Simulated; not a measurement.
# Sb4Cu2Lu2, a composed functional +U: a self-consistent calculation at fixed positions

Program: an electronic-structure code (development build), plane waves with its own PAW datasets. The cell is a known structure type with other elements put in, at an estimated volume. It was generated, and needn't be a real material.

## Input

Lengths are in Å, energies in eV and positions fractional. Keys for the starting density, mixing and convergence are left out.

```yaml
crystal:
  lattice:
    - [4.173753, 0.0, 0.0]
    - [0.0, 4.173753, 0.0]
    - [0.0, 0.0, 9.852756]
  atoms:
    - { symbol: Sb, position: [0.25, 0.25, 0.6565] }
    - { symbol: Sb, position: [0.75, 0.75, 0.3435] }
    - { symbol: Cu, position: [0.75, 0.25, 0.0] }
    - { symbol: Cu, position: [0.25, 0.75, 0.0] }
    - { symbol: Lu, position: [0.25, 0.25, 0.2503] }
    - { symbol: Lu, position: [0.75, 0.75, 0.7497] }
    - { symbol: Sb, position: [0.75, 0.25, 0.5] }
    - { symbol: Sb, position: [0.25, 0.75, 0.5] }
kpoints:
  mp_grid: { grid: [4, 4, 2], shift: [0.0, 0.0, 0.5] }
magnetization:
  spin_polarized: false
scf:
  occupations: { method: fermi_dirac }
  lower_state_search: "off"
hamiltonian:
  pseudopotentials: { kind: paw }
  xc: { exchange: b88, correlation: pbe }
  hubbard:
    projectors: all-electron-ortho-atomic
    sites: [{ species: Lu, l: f, u_eff: 5.75 }]
basis:
  ecutwfc: 420
```

## Result

- Free energy: -68812.4502 eV per cell, -8601.5563 eV per atom (its zero depends on the PAW datasets)
- Energy extrapolated to zero smearing: -68812.3463 eV per cell
- Valence electrons: 148
- k-points at the start of the run: 6
- Spin: not polarised

Electrons near each atom are the smooth valence density's integral over a sphere (radii in Å: Sb 1.40, Cu 1.40, Lu 1.40). The spheres may overlap, only waves up to 11 Å⁻¹ are summed, and the values aren't ionic charges.

| Atom | Electrons |
|---|---|
| Sb 1 | 13.67 |
| Sb 2 | 13.67 |
| Cu 3 | 18.12 |
| Cu 4 | 18.12 |
| Lu 5 | 22.92 |
| Lu 6 | 22.92 |
| Sb 7 | 13.83 |
| Sb 8 | 13.83 |

Eigenvalues of the Hubbard occupation matrices (for one spin):

- Lu 5 4f: 1.00 1.00 1.00 1.00 1.00 1.00 1.00
- Lu 6 4f: 1.00 1.00 1.00 1.00 1.00 1.00 1.00

Long-wave Fourier components of the smooth valence density, as its integral over the cell times exp(-iG·r), in electrons:

| h k l | d, Å | Re | Im |
|---|---|---|---|
| 0 0 1 | 9.853 | -6.98 | 0.00 |
| 0 0 2 | 4.926 | 6.41 | 0.00 |
| 0 1 1 | 3.843 | -21.1 | 0.00 |
| 0 1 -1 | 3.843 | 21.1 | 0.00 |
| 1 0 1 | 3.843 | -21.1 | 0.00 |
| 1 0 -1 | 3.843 | 21.1 | 0.00 |
| 0 0 3 | 3.284 | 30.3 | 0.00 |
| 0 1 2 | 3.184 | -16.9 | 0.00 |
| 0 1 -2 | 3.184 | 16.9 | 0.00 |
| 1 0 2 | 3.184 | -16.9 | 0.00 |
| 1 0 -2 | 3.184 | 16.9 | 0.00 |
| 1 1 0 | 2.951 | -5.09 | 0.00 |
| 1 -1 0 | 2.951 | 5.09 | 0.00 |
| 1 1 1 | 2.827 | 20.9 | 0.00 |

This state isn't known to be the ground state.
